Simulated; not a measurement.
# Lu2Cr2O8, r2SCAN +U: a self-consistent calculation at fixed positions

Program: an electronic-structure code (development build), plane waves with its own PAW datasets. The cell is a known structure type with other elements put in, at an estimated volume. It was generated, and needn't be a real material.

## Input

Lengths are in Å, energies in eV and positions fractional. Keys for the starting density, mixing and convergence are left out.

```yaml
crystal:
  lattice:
    - [0.0, 4.734778, 0.0]
    - [4.734778, 0.0, 0.0]
    - [2.367389, 2.367389, -5.641721]
  atoms:
    - { symbol: Lu, position: [0.875, 0.625, 0.75] }
    - { symbol: Lu, position: [0.125, 0.375, 0.25] }
    - { symbol: Cr, position: [0.375, 0.125, 0.75] }
    - { symbol: Cr, position: [0.625, 0.875, 0.25] }
    - { symbol: O, position: [0.1577, 0.2824, 0.9098] }
    - { symbol: O, position: [0.7824, 0.9325, 0.4098] }
    - { symbol: O, position: [0.4325, 0.8078, 0.9098] }
    - { symbol: O, position: [0.3078, 0.6577, 0.4098] }
    - { symbol: O, position: [0.8423, 0.7176, 0.0902] }
    - { symbol: O, position: [0.2176, 0.0675, 0.5902] }
    - { symbol: O, position: [0.5675, 0.1922, 0.0902] }
    - { symbol: O, position: [0.6922, 0.3423, 0.5902] }
kpoints:
  mp_grid: { grid: [4, 4, 3], shift: [0.0, 0.0, 0.5] }
magnetization:
  spin_polarized: false
scf:
  occupations: { method: gaussian, width: 0.0404 }
  lower_state_search: "off"
hamiltonian:
  pseudopotentials: { kind: paw }
  xc: r2scan
  hubbard:
    projectors: all-electron-ortho-atomic
    sites: [{ species: Lu, l: f, u_eff: 3.01 }]
basis:
  ecutwfc: 500
```

## Result

- Free energy: -40810.0901 eV per cell, -3400.8408 eV per atom (its zero depends on the PAW datasets)
- Energy extrapolated to zero smearing: -40810.0831 eV per cell
- Valence electrons: 126
- k-points at the start of the run: 26
- Spin: not polarised

Electrons near each atom are the smooth valence density's integral over a sphere (radii in Å: Lu 1.40, Cr 1.40, O 0.95). The spheres may overlap, only waves up to 11 Å⁻¹ are summed, and the values aren't ionic charges.

| Atom | Electrons |
|---|---|
| Lu 1 | 22.92 |
| Lu 2 | 22.92 |
| Cr 3 | 18.14 |
| Cr 4 | 18.14 |
| O 5 | 5.93 |
| O 6 | 5.93 |
| O 7 | 5.92 |
| O 8 | 5.93 |
| O 9 | 5.93 |
| O 10 | 5.93 |
| O 11 | 5.92 |
| O 12 | 5.93 |

Eigenvalues of the Hubbard occupation matrices (for one spin):

- Lu 1 4f: 1.00 1.00 1.00 1.00 1.00 1.00 1.00
- Lu 2 4f: 1.00 1.00 1.00 1.00 1.00 1.00 1.00

Long-wave Fourier components of the smooth valence density, as its integral over the cell times exp(-iG·r), in electrons:

| h k l | d, Å | Re | Im |
|---|---|---|---|
| 0 1 0 | 4.366 | -7.49 | 0.00 |
| 0 1 1 | 4.366 | -7.49 | 0.00 |
| 1 0 0 | 4.366 | 7.49 | 0.00 |
| 1 0 1 | 4.366 | -7.49 | 0.00 |
| 0 1 2 | 2.945 | 3.42 | 0.00 |
| 0 1 -1 | 2.945 | 3.42 | 0.00 |
| 1 0 2 | 2.945 | -3.42 | 0.00 |
| 1 0 -1 | 2.945 | 3.42 | 0.00 |
| 1 1 0 | 2.879 | -52.4 | 0.00 |
| 1 1 2 | 2.879 | 52.4 | 0.00 |
| 1 -1 1 | 2.879 | 52.4 | 0.00 |
| 1 -1 -1 | 2.879 | -52.4 | 0.00 |
| 0 0 2 | 2.821 | -36.2 | 0.00 |
| 0 2 1 | 2.367 | 27.8 | 0.00 |

This state isn't known to be the ground state.
